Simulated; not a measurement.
# Ba2Ti2O6, r2SCAN +U: a self-consistent calculation at fixed positions

Program: an electronic-structure code (development build), plane waves with its own PAW datasets. The cell matches entry 1559963 of the Crystallography Open Database, at 1.021 times its volume per atom.

## Input

Lengths are in Å, energies in eV and positions fractional. Keys for the starting density, mixing and convergence are left out.

```yaml
crystal:
  lattice:
    - [4.06324638, 4.06324638, 0.0]
    - [0.0, 4.06324638, 4.06324638]
    - [4.06324638, 0.0, 4.06324638]
  atoms:
    - { symbol: Ba, position: [0.0, 0.0, 0.0] }
    - { symbol: Ba, position: [0.5, 0.5, 0.5] }
    - { symbol: Ti, position: [0.25, 0.25, 0.25] }
    - { symbol: Ti, position: [0.75, 0.75, 0.75] }
    - { symbol: O, position: [0.0, 0.5, 0.5] }
    - { symbol: O, position: [0.5, 0.0, 0.0] }
    - { symbol: O, position: [0.0, 0.5, 0.0] }
    - { symbol: O, position: [0.5, 0.0, 0.5] }
    - { symbol: O, position: [0.0, 0.0, 0.5] }
    - { symbol: O, position: [0.5, 0.5, 0.0] }
kpoints:
  mp_grid: { grid: [4, 4, 4], shift: [0.0, 0.0, 0.0] }
magnetization:
  spin_polarized: true
scf:
  occupations: { method: fermi_dirac }
hamiltonian:
  pseudopotentials: { kind: paw }
  xc: r2scan
  hubbard:
    projectors: all-electron-ortho-atomic
    sites: [{ species: Ti, l: d, u: 4.4, j: 0.92 }]
basis:
  ecutwfc: 500
```

## Result

- Free energy: -20361.5739 eV per cell, -2036.1574 eV per atom (its zero depends on the PAW datasets)
- Energy extrapolated to zero smearing: -20361.5739 eV per cell
- Valence electrons: 80
- k-points at the start of the run: 8
- Spin: collinear, with every site's spin moment under 0.01 μB

Electrons near each atom are the smooth valence density's integral over a sphere (radii in Å: Ba 1.40, Ti 1.40, O 0.95). The spheres may overlap, only waves up to 11 Å⁻¹ are summed, and the values aren't ionic charges.

| Atom | Electrons |
|---|---|
| Ba 1 | 7.41 |
| Ba 2 | 7.41 |
| Ti 3 | 11.30 |
| Ti 4 | 11.30 |
| O 5 | 5.73 |
| O 6 | 5.73 |
| O 7 | 5.73 |
| O 8 | 5.73 |
| O 9 | 5.73 |
| O 10 | 5.73 |

Long-wave Fourier components of the smooth valence density, as its integral over the cell times exp(-iG·r), in electrons:

| h k l | d, Å | Re | Im |
|---|---|---|---|
| 0 1 1 | 4.063 | -16.9 | 0.00 |
| 1 0 1 | 4.063 | -16.9 | 0.00 |
| 1 1 0 | 4.063 | -16.9 | 0.00 |
| 0 1 -1 | 2.873 | 11.0 | 0.00 |
| 1 0 -1 | 2.873 | 11.0 | 0.00 |
| 1 1 2 | 2.873 | 11.0 | 0.00 |
| 1 2 1 | 2.873 | 11.0 | 0.00 |
| 1 -1 0 | 2.873 | 11.0 | 0.00 |
| 2 1 1 | 2.873 | 11.0 | 0.00 |
| 0 0 2 | 2.346 | 14.7 | 0.00 |
| 0 2 0 | 2.346 | 14.7 | 0.00 |
| 2 0 0 | 2.346 | 14.7 | 0.00 |
| 2 2 2 | 2.346 | 14.7 | 0.00 |
| 0 2 2 | 2.032 | 30.4 | 0.00 |

This state isn't known to be the ground state.
